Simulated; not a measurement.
# Cu2O4H4, PBE: a self-consistent calculation at fixed positions

Program: an electronic-structure code (development build), plane waves with its own PAW datasets. The cell is strained, with displaced atoms. It was generated, and needn't be a real material.

## Input

Lengths are in Å, energies in eV and positions fractional. Keys for the starting density, mixing and convergence are left out.

```yaml
crystal:
  lattice:
    - [3.05503, -0.006503, -0.028266]
    - [1.539202, -5.037521, 0.001642]
    - [0.050415, 0.015656, -5.466737]
  atoms:
    - { symbol: Cu, position: [0.176861, 0.629133, 0.750713] }
    - { symbol: Cu, position: [0.79266, 0.35312, 0.239383] }
    - { symbol: O, position: [0.591348, 0.880835, 0.761744] }
    - { symbol: O, position: [0.439183, 0.128572, 0.246059] }
    - { symbol: O, position: [0.78651, 0.412983, 0.815159] }
    - { symbol: O, position: [0.239364, 0.59583, 0.317179] }
    - { symbol: H, position: [0.504963, 0.995476, 0.597985] }
    - { symbol: H, position: [0.491028, 0.019121, 0.09159] }
    - { symbol: H, position: [0.910505, 0.196928, 0.812159] }
    - { symbol: H, position: [0.086034, 0.806662, 0.312811] }
kpoints:
  mp_grid: { grid: [6, 4, 4], shift: [0.0, 0.5, 0.0] }
magnetization:
  spin_polarized: false
scf:
  occupations: { method: fermi_dirac }
  lower_state_search: "off"
hamiltonian:
  pseudopotentials: { kind: paw }
  xc: pbe
total_charge: 2
basis:
  ecutwfc: 420
```

## Result

- Free energy: -15591.1360 eV per cell, -1559.1136 eV per atom (its zero depends on the PAW datasets)
- Energy extrapolated to zero smearing: -15591.0438 eV per cell
- Valence electrons: 64
- k-points at the start of the run: 48
- Spin: not polarised

Electrons near each atom are the smooth valence density's integral over a sphere (radii in Å: Cu 1.40, O 0.95, H 0.66). The spheres may overlap, only waves up to 11 Å⁻¹ are summed, and the values aren't ionic charges.

| Atom | Electrons |
|---|---|
| Cu 1 | 18.75 |
| Cu 2 | 18.88 |
| O 3 | 5.60 |
| O 4 | 5.70 |
| O 5 | 5.62 |
| O 6 | 5.59 |
| H 7 | 0.78 |
| H 8 | 0.93 |
| H 9 | 0.75 |
| H 10 | 0.77 |

Long-wave Fourier components of the smooth valence density, as its integral over the cell times exp(-iG·r), in electrons:

| h k l | d, Å | Re | Im |
|---|---|---|---|
| 0 0 1 | 5.466 | 1.70 | 0.06 |
| 0 1 0 | 5.034 | -21.2 | -1.25 |
| 0 1 -1 | 3.714 | 24.3 | -1.99 |
| 0 1 1 | 3.692 | -24.9 | -4.58 |
| 1 1 0 | 2.927 | 8.58 | 2.75 |
| 1 0 0 | 2.919 | 3.44 | 1.60 |
| 0 0 2 | 2.733 | -41.2 | 4.54 |
| 1 1 1 | 2.598 | -14.0 | -8.20 |
| 1 0 1 | 2.596 | 13.9 | 7.56 |
| 1 1 -1 | 2.563 | 13.6 | 0.77 |
| 1 0 -1 | 2.555 | -13.5 | 0.84 |
| 0 2 0 | 2.517 | -0.85 | -0.72 |
| 0 1 -2 | 2.408 | 17.6 | 4.80 |
| 0 1 2 | 2.396 | 13.2 | -2.90 |

This state isn't known to be the ground state.
